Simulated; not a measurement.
# SiF6N2, HSE06: a self-consistent calculation at fixed positions

Program: an electronic-structure code (development build), plane waves with its own PAW datasets. The cell is strained, with displaced atoms. It was generated, and needn't be a real material.

## Input

Lengths are in Å, energies in eV and positions fractional. Keys for the starting density, mixing and convergence are left out.

```yaml
crystal:
  lattice:
    - [5.627983, -0.003341, -0.001871]
    - [-2.816884, 4.885609, 0.006733]
    - [-0.001549, 0.005544, 4.667361]
  atoms:
    - { symbol: Si, position: [0.003401, 0.007096, 0.001714] }
    - { symbol: F, position: [0.124193, 0.863616, 0.198366] }
    - { symbol: F, position: [0.144236, 0.286232, 0.2055] }
    - { symbol: F, position: [0.74349, 0.895023, 0.176886] }
    - { symbol: F, position: [0.83983, 0.116937, 0.790639] }
    - { symbol: F, position: [0.26042, 0.13557, 0.773587] }
    - { symbol: F, position: [0.848508, 0.723669, 0.813228] }
    - { symbol: "N", position: [0.327765, 0.649959, 0.279468] }
    - { symbol: "N", position: [0.681672, 0.355589, 0.763306] }
kpoints:
  mp_grid: { grid: [2, 2, 2], shift: [0, 0, 0] }
magnetization:
  spin_polarized: false
scf:
  occupations: { method: fermi_dirac }
hamiltonian:
  pseudopotentials: { kind: paw }
  xc: hse06
basis:
  ecutwfc: 420
```

## Result

The hybrid ran on the mesh above. Its free energy and density were then corrected to a 4×4×4 mesh, by adding the change that a PBE run showed between the two meshes.

- Free energy: -6238.0444 eV per cell, -693.1160 eV per atom (its zero depends on the PAW datasets)
- Valence electrons: 56
- k-points at the start of the run: 8
- Spin: not polarised

Electrons near each atom are the smooth valence density's integral over a sphere (radii in Å: Si 1.40, F 0.96, N 1.02). The spheres may overlap, only waves up to 11 Å⁻¹ are summed, and the values aren't ionic charges.

| Atom | Electrons |
|---|---|
| Si 1 | 10.20 |
| F 2 | 6.85 |
| F 3 | 6.78 |
| F 4 | 6.92 |
| F 5 | 6.80 |
| F 6 | 6.81 |
| F 7 | 6.82 |
| N 8 | 3.90 |
| N 9 | 3.95 |

Long-wave Fourier components of the smooth valence density, as its integral over the cell times exp(-iG·r), in electrons:

| h k l | d, Å | Re | Im |
|---|---|---|---|
| 0 1 0 | 4.884 | 13.1 | -0.27 |
| 1 -1 0 | 4.879 | 13.8 | 1.11 |
| 1 0 0 | 4.874 | 13.5 | 1.24 |
| 0 0 1 | 4.667 | 13.2 | 0.55 |
| 0 1 1 | 3.378 | 15.4 | 1.71 |
| 1 -1 -1 | 3.376 | -5.43 | -0.63 |
| 1 0 1 | 3.372 | -6.55 | 1.68 |
| 0 1 -1 | 3.370 | -4.31 | 0.89 |
| 1 0 -1 | 3.370 | 17.4 | 4.23 |
| 1 -1 1 | 3.370 | 16.4 | 0.63 |
| 1 -2 0 | 2.820 | -0.48 | 1.25 |
| 1 1 0 | 2.817 | -0.18 | 2.45 |
| 2 -1 0 | 2.814 | -0.12 | -1.50 |
| 0 2 0 | 2.442 | -9.62 | 0.54 |

This state isn't known to be the ground state.
